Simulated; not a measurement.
# Zr2Ga4, HSE06: a self-consistent calculation at fixed positions

Program: an electronic-structure code (development build), plane waves with its own PAW datasets. The cell is a known structure type with other elements put in, at an estimated volume. It was generated, and needn't be a real material.

## Input

Lengths are in Å, energies in eV and positions fractional. Keys for the starting density, mixing and convergence are left out.

```yaml
crystal:
  lattice:
    - [0.0, 4.864123, 0.0]
    - [0.0, -2.432061, 4.488026]
    - [4.228914, 2.432061, 0.0]
  atoms:
    - { symbol: Zr, position: [0.0, 0.0, 0.0] }
    - { symbol: Zr, position: [0.25, 0.5, 0.5] }
    - { symbol: Ga, position: [0.67, 0.0, 0.66] }
    - { symbol: Ga, position: [0.33, 0.0, 0.34] }
    - { symbol: Ga, position: [0.58, 0.5, 0.84] }
    - { symbol: Ga, position: [0.92, 0.5, 0.16] }
kpoints:
  mp_grid: { grid: [3, 2, 3], shift: [0, 0, 0] }
magnetization:
  spin_polarized: false
scf:
  occupations: { method: fermi_dirac }
hamiltonian:
  pseudopotentials: { kind: paw }
  xc: hse06
basis:
  ecutwfc: 420
```

## Result

The hybrid ran on the mesh above. Its free energy and density were then corrected to a 5×4×4 mesh, by adding the change that a PBE run showed between the two meshes.

- Free energy: -23506.1564 eV per cell, -3917.6927 eV per atom (its zero depends on the PAW datasets)
- Valence electrons: 76
- k-points at the start of the run: 8
- Spin: not polarised

Electrons near each atom are the smooth valence density's integral over a sphere (radii in Å: Zr 1.40, Ga 1.40). The spheres may overlap, only waves up to 11 Å⁻¹ are summed, and the values aren't ionic charges.

| Atom | Electrons |
|---|---|
| Zr 1 | 10.39 |
| Zr 2 | 10.39 |
| Ga 3 | 12.43 |
| Ga 4 | 12.43 |
| Ga 5 | 12.43 |
| Ga 6 | 12.43 |

Long-wave Fourier components of the smooth valence density, as its integral over the cell times exp(-iG·r), in electrons:

| h k l | d, Å | Re | Im |
|---|---|---|---|
| 1 0 0 | 3.816 | -2.24 | 2.24 |
| 1 0 1 | 3.816 | -2.24 | -2.24 |
| 1 -1 0 | 3.816 | -2.23 | -2.23 |
| 1 -1 1 | 3.816 | -2.23 | 2.23 |
| 0 1 1 | 3.078 | -7.64 | 0.00 |
| 0 1 -1 | 3.078 | -7.63 | 0.00 |
| 1 1 0 | 2.440 | -3.37 | -3.37 |
| 1 1 1 | 2.440 | -3.36 | 3.36 |
| 1 -2 0 | 2.440 | -3.36 | 3.36 |
| 1 -2 1 | 2.440 | -3.36 | -3.36 |
| 1 0 2 | 2.354 | 19.8 | -19.8 |
| 1 0 -1 | 2.354 | 19.8 | 19.8 |
| 1 -1 2 | 2.354 | 19.8 | 19.8 |
| 1 -1 -1 | 2.354 | 19.8 | -19.8 |

This state isn't known to be the ground state.
